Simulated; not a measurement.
# Na6O5Pb, PBE: a self-consistent calculation at fixed positions

Program: an electronic-structure code (development build), plane waves with its own PAW datasets. The cell is a slab in vacuum. It was generated, and needn't be a real material.

## Input

Lengths are in Å, energies in eV and positions fractional. Keys for the starting density, mixing and convergence are left out.

```yaml
crystal:
  lattice:
    - [5.580176, 0.0, 0.0]
    - [2.825752, -5.447619, 0.0]
    - [0.0, 0.0, 20.06990626]
  atoms:
    - { symbol: Na, position: [0.921659, 0.98935, 0.48800414] }
    - { symbol: Na, position: [0.106953, 0.580908, 0.59204968] }
    - { symbol: Na, position: [0.420367, 0.983257, 0.44204039] }
    - { symbol: Na, position: [0.709265, 0.388342, 0.60146778] }
    - { symbol: O, position: [0.091997, 0.70232, 0.39853223] }
    - { symbol: O, position: [0.820565, 0.219586, 0.41028551] }
    - { symbol: O, position: [0.30642, 0.246586, 0.52578903] }
    - { symbol: O, position: [0.566436, 0.700255, 0.51383887] }
    - { symbol: O, position: [0.899685, 0.975778, 0.58704181] }
    - { symbol: Na, position: [0.918998, 0.480765, 0.45538533] }
    - { symbol: Na, position: [0.374764, 0.50326, 0.45884812] }
    - { symbol: Pb, position: [0.538176, 0.94501, 0.59295669] }
kpoints:
  mp_grid: { grid: [4, 4, 1], shift: [0.0, 0.5, 0.0] }
magnetization:
  spin_polarized: false
scf:
  occupations: { method: fermi_dirac }
hamiltonian:
  pseudopotentials: { kind: paw }
  xc: pbe
basis:
  ecutwfc: 420
efield:
  axis: 3
  dipole_correction: true
```

## Result

- Free energy: -23657.4577 eV per cell, -1971.4548 eV per atom (its zero depends on the PAW datasets)
- Energy extrapolated to zero smearing: -23657.2852 eV per cell
- Valence electrons: 98
- k-points at the start of the run: 8
- Spin: not polarised

Electrons near each atom are the smooth valence density's integral over a sphere (radii in Å: Na 1.40, O 0.95, Pb 1.40). The spheres may overlap, only waves up to 11 Å⁻¹ are summed, and the values aren't ionic charges.

| Atom | Electrons |
|---|---|
| Na 1 | 8.85 |
| Na 2 | 8.46 |
| Na 3 | 8.45 |
| Na 4 | 8.32 |
| O 5 | 5.38 |
| O 6 | 5.39 |
| O 7 | 5.61 |
| O 8 | 5.64 |
| O 9 | 5.64 |
| Na 10 | 8.64 |
| Na 11 | 8.84 |
| Pb 12 | 12.24 |

Long-wave Fourier components of the smooth valence density, as the integral over the cell of the density times exp(-iG·r), in electrons:

| h k l | d, Å | Re | Im |
|---|---|---|---|
| 0 0 1 | 20.070 | -87.3 | 6.86 |
| 0 0 2 | 10.035 | 59.3 | -9.41 |
| 0 0 3 | 6.690 | -24.6 | 5.66 |
| 0 1 0 | 5.448 | 1.23 | 3.63 |
| 0 1 1 | 5.257 | -1.81 | -0.25 |
| 0 1 -1 | 5.257 | -0.08 | -5.69 |
| 0 0 4 | 5.018 | -5.00 | 3.23 |
| 1 1 0 | 4.980 | -2.58 | 6.26 |
| 1 0 0 | 4.953 | -0.35 | 5.81 |
| 1 1 1 | 4.833 | 1.58 | -9.29 |
| 1 1 -1 | 4.833 | 3.83 | -0.67 |
| 1 0 1 | 4.809 | -4.02 | -8.94 |
| 1 0 -1 | 4.809 | 5.49 | 0.35 |
| 0 1 2 | 4.788 | 1.95 | -3.18 |

This state isn't known to be the ground state.
